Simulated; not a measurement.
# Ca2Co4O8, a composed functional: a self-consistent calculation at fixed positions

Program: an electronic-structure code (development build), plane waves with its own PAW datasets. The cell is a known structure type with other elements put in, at an estimated volume. It was generated, and needn't be a real material.

## Input

Lengths are in Å, energies in eV and positions fractional. Keys for the starting density, mixing and convergence are left out.

```yaml
crystal:
  lattice:
    - [0.0, 4.24738826, 4.24738826]
    - [4.24738826, 0.0, 4.24738826]
    - [4.24738826, 4.24738826, 0.0]
  atoms:
    - { symbol: Ca, position: [0.375, 0.375, 0.375] }
    - { symbol: Ca, position: [0.625, 0.625, 0.625] }
    - { symbol: Co, position: [0.0, 0.0, 0.0] }
    - { symbol: Co, position: [0.5, 0.0, 0.0] }
    - { symbol: Co, position: [0.0, 0.0, 0.5] }
    - { symbol: Co, position: [0.0, 0.5, 0.0] }
    - { symbol: O, position: [0.22968, 0.22968, 0.22968] }
    - { symbol: O, position: [0.18904, 0.77032, 0.77032] }
    - { symbol: O, position: [0.22968, 0.22968, 0.81096] }
    - { symbol: O, position: [0.77032, 0.18904, 0.77032] }
    - { symbol: O, position: [0.81096, 0.22968, 0.22968] }
    - { symbol: O, position: [0.77032, 0.77032, 0.77032] }
    - { symbol: O, position: [0.22968, 0.81096, 0.22968] }
    - { symbol: O, position: [0.77032, 0.77032, 0.18904] }
kpoints:
  mp_grid: { grid: [4, 4, 4], shift: [0.0, 0.0, 0.0] }
magnetization:
  spin_polarized: false
scf:
  occupations: { method: fermi_dirac, width: 0.014 }
  lower_state_search: "off"
hamiltonian:
  pseudopotentials: { kind: paw }
  xc: { exchange: { b88: 0.73, rpbe: 0.27 }, correlation: pbe }
basis:
  ecutwfc: 420
```

## Result

- Free energy: -28727.4510 eV per cell, -2051.9608 eV per atom (its zero depends on the PAW datasets)
- Energy extrapolated to zero smearing: -28727.4510 eV per cell
- Valence electrons: 136
- k-points at the start of the run: 8
- Spin: not polarised

Electrons near each atom are the smooth valence density's integral over a sphere (radii in Å: Ca 1.40, Co 1.39, O 0.95). The spheres may overlap, only waves up to 11 Å⁻¹ are summed, and the values aren't ionic charges.

| Atom | Electrons |
|---|---|
| Ca 1 | 8.93 |
| Ca 2 | 8.93 |
| Co 3 | 17.40 |
| Co 4 | 17.40 |
| Co 5 | 17.40 |
| Co 6 | 17.40 |
| O 7 | 5.70 |
| O 8 | 5.70 |
| O 9 | 5.70 |
| O 10 | 5.70 |
| O 11 | 5.70 |
| O 12 | 5.70 |
| O 13 | 5.70 |
| O 14 | 5.70 |

Long-wave Fourier components of the smooth valence density, as its integral over the cell times exp(-iG·r), in electrons:

| h k l | d, Å | Re | Im |
|---|---|---|---|
| 0 0 1 | 4.904 | 27.1 | 0.00 |
| 0 1 0 | 4.904 | 27.1 | 0.00 |
| 1 0 0 | 4.904 | 27.1 | 0.00 |
| 1 1 1 | 4.904 | -27.1 | 0.00 |
| 0 1 -1 | 3.003 | 13.6 | 0.00 |
| 1 0 -1 | 3.003 | 13.6 | 0.00 |
| 1 1 2 | 3.003 | -13.6 | 0.00 |
| 1 2 1 | 3.003 | -13.6 | 0.00 |
| 1 -1 0 | 3.003 | 13.6 | 0.00 |
| 2 1 1 | 3.003 | -13.6 | 0.00 |
| 0 1 2 | 2.561 | 27.8 | 0.00 |
| 0 2 1 | 2.561 | 27.8 | 0.00 |
| 1 0 2 | 2.561 | 27.8 | 0.00 |
| 1 1 -1 | 2.561 | -27.8 | 0.00 |

This state isn't known to be the ground state.
